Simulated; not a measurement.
# Zn4Na4N6, a composed functional: a self-consistent calculation at fixed positions

Program: an electronic-structure code (development build), plane waves with its own PAW datasets. The cell is a known structure type with other elements put in, then strained and with its atoms displaced. It was generated, and needn't be a real material.

## Input

Lengths are in Å, energies in eV and positions fractional. Keys for the starting density, mixing and convergence are left out.

```yaml
crystal:
  lattice:
    - [5.925486, 0.003855, -0.047055]
    - [0.003942, 6.092915, -0.003643]
    - [-2.814421, -0.004998, 5.485593]
  atoms:
    - { symbol: Zn, position: [0.33363, 0.122834, 0.064024] }
    - { symbol: Zn, position: [0.665527, 0.639138, 0.413485] }
    - { symbol: Zn, position: [0.675256, 0.907455, 0.95626] }
    - { symbol: Zn, position: [0.344136, 0.401102, 0.57312] }
    - { symbol: Na, position: [0.149939, 0.846091, 0.420219] }
    - { symbol: Na, position: [0.814755, 0.340658, 0.093815] }
    - { symbol: Na, position: [0.80188, 0.159344, 0.598351] }
    - { symbol: Na, position: [0.142648, 0.624799, 0.901218] }
    - { symbol: "N", position: [0.365424, 0.415031, 0.231122] }
    - { symbol: "N", position: [0.63013, 0.916267, 0.240168] }
    - { symbol: "N", position: [0.616012, 0.584759, 0.722109] }
    - { symbol: "N", position: [0.401175, 0.084117, 0.74332] }
    - { symbol: "N", position: [0.011016, 0.987354, 0.001017] }
    - { symbol: "N", position: [0.010028, 0.468263, 0.502361] }
kpoints:
  mp_grid: { grid: [4, 3, 4], shift: [0.0, 0.5, 0.5] }
magnetization:
  spin_polarized: false
scf:
  occupations: { method: fermi_dirac }
  lower_state_search: "off"
hamiltonian:
  pseudopotentials: { kind: paw }
  xc: { exchange: b88, correlation: pbe }
basis:
  ecutwfc: 420
```

## Result

- Free energy: -21568.4235 eV per cell, -1540.6017 eV per atom (its zero depends on the PAW datasets)
- Energy extrapolated to zero smearing: -21568.2012 eV per cell
- Valence electrons: 114
- k-points at the start of the run: 24
- Spin: not polarised

Electrons near each atom are the smooth valence density's integral over a sphere (radii in Å: Zn 1.40, Na 1.40, N 1.02). The spheres may overlap, only waves up to 11 Å⁻¹ are summed, and the values aren't ionic charges.

| Atom | Electrons |
|---|---|
| Zn 1 | 11.75 |
| Zn 2 | 11.66 |
| Zn 3 | 12.08 |
| Zn 4 | 12.08 |
| Na 5 | 8.35 |
| Na 6 | 8.38 |
| Na 7 | 8.38 |
| Na 8 | 8.43 |
| N 9 | 4.60 |
| N 10 | 4.74 |
| N 11 | 4.66 |
| N 12 | 4.64 |
| N 13 | 4.66 |
| N 14 | 4.66 |

Long-wave Fourier components of the smooth valence density, as its integral over the cell times exp(-iG·r), in electrons:

| h k l | d, Å | Re | Im |
|---|---|---|---|
| 0 1 0 | 6.093 | 0.02 | -1.44 |
| 0 0 1 | 5.463 | 0.81 | -1.06 |
| 1 0 0 | 5.251 | -9.79 | 2.49 |
| 1 0 -1 | 5.167 | -1.19 | 0.15 |
| 0 1 -1 | 4.070 | 18.0 | -1.42 |
| 0 1 1 | 4.065 | 22.6 | -4.21 |
| 1 1 0 | 3.979 | -7.50 | 6.28 |
| 1 -1 0 | 3.976 | 5.48 | 1.60 |
| 1 1 -1 | 3.944 | -3.21 | 0.63 |
| 1 -1 -1 | 3.937 | -4.57 | 3.02 |
| 1 0 1 | 3.130 | 2.75 | 0.87 |
| 1 0 -2 | 3.076 | 10.8 | -6.00 |
| 0 2 0 | 3.046 | 10.3 | 0.40 |
| 2 0 -1 | 2.962 | 0.10 | -1.62 |

This state isn't known to be the ground state.
